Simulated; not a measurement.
# Ca8S7C, r2SCAN: a self-consistent calculation at fixed positions

Program: an electronic-structure code (development build), plane waves with its own PAW datasets. The cell is a crystal's, with a point defect. It was generated, and needn't be a real material.

## Input

Lengths are in Å, energies in eV and positions fractional. Keys for the starting density, mixing and convergence are left out.

```yaml
crystal:
  lattice:
    - [0.0, 5.65168905, 5.65168905]
    - [5.65168905, 0.0, 5.65168905]
    - [5.65168905, 5.65168905, 0.0]
  atoms:
    - { symbol: Ca, position: [0.0, 0.0, 0.0] }
    - { symbol: Ca, position: [0.009878036, 0.009878036, 0.490121964] }
    - { symbol: Ca, position: [0.009878036, 0.490121964, 0.009878036] }
    - { symbol: Ca, position: [0.009878036, 0.490121964, 0.490121964] }
    - { symbol: Ca, position: [0.490121964, 0.009878036, 0.009878036] }
    - { symbol: Ca, position: [0.490121964, 0.009878036, 0.490121964] }
    - { symbol: Ca, position: [0.490121964, 0.490121964, 0.009878036] }
    - { symbol: Ca, position: [0.5, 0.5, 0.5] }
    - { symbol: S, position: [0.25, 0.25, 0.25] }
    - { symbol: S, position: [0.25, 0.25, 0.75] }
    - { symbol: S, position: [0.25, 0.75, 0.25] }
    - { symbol: S, position: [0.25, 0.75, 0.75] }
    - { symbol: S, position: [0.75, 0.25, 0.25] }
    - { symbol: S, position: [0.75, 0.25, 0.75] }
    - { symbol: S, position: [0.75, 0.75, 0.25] }
    - { symbol: C, position: [0.75, 0.75, 0.75] }
kpoints:
  mp_grid: { grid: [3, 3, 3], shift: [0.0, 0.0, 0.0] }
magnetization:
  spin_polarized: true
  initial_magnetization: 2.0
scf:
  occupations: { method: fermi_dirac, width: 0.0199 }
hamiltonian:
  pseudopotentials: { kind: paw }
  xc: r2scan
basis:
  ecutwfc: 500
```

## Result

- Free energy: -21196.9256 eV per cell, -1324.8078 eV per atom (its zero depends on the PAW datasets)
- Energy extrapolated to zero smearing: -21196.9256 eV per cell
- Valence electrons: 126
- k-points at the start of the run: 14 (the crystal's symmetry wasn't imposed)
- Spin: collinear
- Total spin moment of the cell: about 2.0 μB

Electrons near each atom are the smooth valence density's integral over a sphere (radii in Å: Ca 1.40, S 1.32, C 1.06). The spheres may overlap, only waves up to 11 Å⁻¹ are summed, and the values aren't ionic charges. The spin moments are the program's own, from other spheres that don't overlap.

| Atom | Electrons | Spin moment, μB |
|---|---|---|
| Ca 1 | 8.46 | 0.00 |
| Ca 2 | 8.45 | 0.02 |
| Ca 3 | 8.45 | 0.02 |
| Ca 4 | 8.46 | -0.01 |
| Ca 5 | 8.46 | -0.01 |
| Ca 6 | 8.45 | 0.02 |
| Ca 7 | 8.45 | 0.02 |
| Ca 8 | 8.46 | 0.00 |
| S 9 | 5.54 | 0.00 |
| S 10 | 5.44 | 0.01 |
| S 11 | 5.44 | 0.01 |
| S 12 | 5.44 | 0.02 |
| S 13 | 5.44 | 0.02 |
| S 14 | 5.44 | 0.01 |
| S 15 | 5.44 | 0.01 |
| C 16 | 3.24 | 1.41 |

Long-wave Fourier components of the smooth valence density, as its integral over the cell times exp(-iG·r), in electrons:

| h k l | d, Å | Re | Im |
|---|---|---|---|
| 1 1 1 | 6.526 | 0.00 | 4.52 |
| 0 0 1 | 6.526 | 0.00 | -4.52 |
| 0 1 0 | 6.526 | 0.00 | -4.52 |
| 1 0 0 | 6.526 | 0.00 | -4.52 |
| 0 1 1 | 5.652 | 1.37 | 0.00 |
| 1 0 1 | 5.652 | 1.16 | 0.00 |
| 1 1 0 | 5.652 | 1.16 | 0.00 |
| 0 1 -1 | 3.996 | -0.56 | 0.00 |
| 1 0 -1 | 3.996 | -0.71 | 0.00 |
| 1 1 2 | 3.996 | -0.71 | 0.00 |
| 1 2 1 | 3.996 | -0.71 | 0.00 |
| 1 -1 0 | 3.996 | -0.71 | 0.00 |
| 2 1 1 | 3.996 | -0.56 | 0.00 |
| 0 1 2 | 3.408 | 0.00 | 0.03 |

This state isn't known to be the ground state.
